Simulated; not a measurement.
# Cd2Cl2O2H2, LDA with spin-orbit coupling: a self-consistent calculation at fixed positions

Program: an electronic-structure code (development build), plane waves with its own PAW datasets. The cell is strained, with displaced atoms. It was generated, and needn't be a real material.

## Input

Lengths are in Å, energies in eV and positions fractional. Keys for the starting density, mixing and convergence are left out.

```yaml
crystal:
  lattice:
    - [1.76005, 3.066944, -0.041719]
    - [-1.766068, 3.070418, -0.095979]
    - [0.152254, -0.223077, 10.422022]
  atoms:
    - { symbol: Cd, position: [0.315028, 0.34688, 0.004388] }
    - { symbol: Cd, position: [0.687974, 0.648282, 0.507416] }
    - { symbol: Cl, position: [0.303492, 0.348062, 0.332517] }
    - { symbol: Cl, position: [0.705596, 0.663659, 0.838342] }
    - { symbol: O, position: [0.059873, 0.985594, 0.112242] }
    - { symbol: O, position: [0.967833, 0.018427, 0.598068] }
    - { symbol: H, position: [0.008752, 0.998834, 0.993388] }
    - { symbol: H, position: [0.015635, 0.989559, 0.505246] }
kpoints:
  mp_grid: { grid: [6, 6, 2], shift: [0.0, 0.5, 0.5] }
magnetization:
  noncollinear: true
  spin_orbit: true
scf:
  occupations: { method: fermi_dirac, width: 0.0104 }
hamiltonian:
  pseudopotentials: { kind: paw_fr }
  xc: lda
basis:
  ecutwfc: 420
```

## Result

- Free energy: -19470.3996 eV per cell, -2433.8000 eV per atom (its zero depends on the PAW datasets)
- Energy extrapolated to zero smearing: -19470.3996 eV per cell
- Valence electrons: 68
- k-points at the start of the run: 36
- Spin: spinor wavefunctions, with every site's spin moment under 0.01 μB

Electrons near each atom are the smooth valence density's integral over a sphere (radii in Å: Cd 1.40, Cl 1.28, O 0.95, H 0.66). The spheres may overlap, only waves up to 11 Å⁻¹ are summed, and the values aren't ionic charges.

| Atom | Electrons |
|---|---|
| Cd 1 | 18.83 |
| Cd 2 | 18.84 |
| Cl 3 | 6.14 |
| Cl 4 | 6.16 |
| O 5 | 5.52 |
| O 6 | 5.77 |
| H 7 | 0.67 |
| H 8 | 1.09 |

Long-wave Fourier components of the smooth valence density, as its integral over the cell times exp(-iG·r), in electrons:

| h k l | d, Å | Re | Im |
|---|---|---|---|
| 0 0 1 | 10.411 | -0.10 | -0.13 |
| 0 0 2 | 5.205 | 33.0 | -3.32 |
| 0 0 3 | 3.470 | -1.02 | 1.94 |
| 1 1 0 | 3.067 | -8.83 | -0.69 |
| 0 1 0 | 3.057 | -9.79 | -0.15 |
| 1 0 0 | 3.055 | -3.09 | -0.64 |
| 1 1 -1 | 2.977 | -5.15 | 19.3 |
| 0 1 -1 | 2.972 | 5.26 | -17.8 |
| 1 0 1 | 2.934 | -8.47 | -23.0 |
| 1 0 -1 | 2.928 | 7.25 | -22.9 |
| 1 1 1 | 2.907 | 3.43 | 18.0 |
| 0 1 1 | 2.896 | -4.82 | -17.9 |
| 1 1 -2 | 2.694 | -6.89 | 9.67 |
| 0 1 -2 | 2.693 | -10.1 | 9.44 |

This state isn't known to be the ground state.
